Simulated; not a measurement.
# Y2F2O2, r2SCAN0: a self-consistent calculation at fixed positions

Program: an electronic-structure code (development build), plane waves with its own PAW datasets. The cell is strained, with displaced atoms. It was generated, and needn't be a real material.

## Input

Lengths are in Å, energies in eV and positions fractional. Keys for the starting density, mixing and convergence are left out.

```yaml
crystal:
  lattice:
    - [3.862729, -0.043733, 0.024655]
    - [-1.969239, 3.321145, 0.027725]
    - [-1.903103, 1.198322, 6.325875]
  atoms:
    - { symbol: "Y", position: [0.23791, 0.766682, 0.710708] }
    - { symbol: "Y", position: [0.769075, 0.240196, 0.297593] }
    - { symbol: F, position: [0.325037, 0.624785, 0.108853] }
    - { symbol: F, position: [0.605012, 0.339011, 0.897752] }
    - { symbol: O, position: [0.106024, 0.875262, 0.348321] }
    - { symbol: O, position: [0.840653, 0.130459, 0.620387] }
kpoints:
  mp_grid: { grid: [3, 3, 2], shift: [0, 0, 0] }
magnetization:
  spin_polarized: false
scf:
  occupations: { method: gaussian, width: 0.0529 }
hamiltonian:
  pseudopotentials: { kind: paw }
  xc: r2scan0
basis:
  ecutwfc: 500
```

## Result

The hybrid ran on the mesh above. Its free energy and density were then corrected to a 6×6×3 mesh, by adding the change that an r2SCAN run showed between the two meshes.

- Free energy: -10487.4153 eV per cell, -1747.9026 eV per atom (its zero depends on the PAW datasets)
- Valence electrons: 48
- k-points at the start of the run: 10
- Spin: not polarised

Electrons near each atom are the smooth valence density's integral over a sphere (radii in Å: Y 1.40, F 0.96, O 0.95). The spheres may overlap, only waves up to 11 Å⁻¹ are summed, and the values aren't ionic charges.

| Atom | Electrons |
|---|---|
| Y 1 | 8.84 |
| Y 2 | 9.08 |
| F 3 | 6.79 |
| F 4 | 6.77 |
| O 5 | 5.82 |
| O 6 | 5.87 |

Long-wave Fourier components of the smooth valence density, as the integral over the cell of the density times exp(-iG·r), in electrons:

| h k l | d, Å | Re | Im |
|---|---|---|---|
| 0 0 1 | 6.323 | -1.69 | -0.94 |
| 1 -1 -1 | 3.315 | 0.09 | -0.42 |
| 1 0 0 | 3.264 | 0.46 | -0.51 |
| 0 1 0 | 3.236 | 0.63 | -0.98 |
| 1 -1 0 | 3.172 | -14.0 | -0.37 |
| 0 0 2 | 3.162 | -7.99 | 0.13 |
| 0 1 1 | 3.139 | -10.1 | 0.56 |
| 1 0 -1 | 3.094 | -9.90 | -0.07 |
| 1 -1 -2 | 2.746 | -10.2 | -1.01 |
| 1 0 1 | 2.739 | -9.78 | -4.79 |
| 0 1 -1 | 2.677 | -9.97 | -0.33 |
| 0 1 2 | 2.520 | 3.46 | -0.96 |
| 1 -1 1 | 2.517 | 2.67 | -1.29 |
| 1 0 -2 | 2.461 | 2.70 | 1.77 |

This state isn't known to be the ground state.
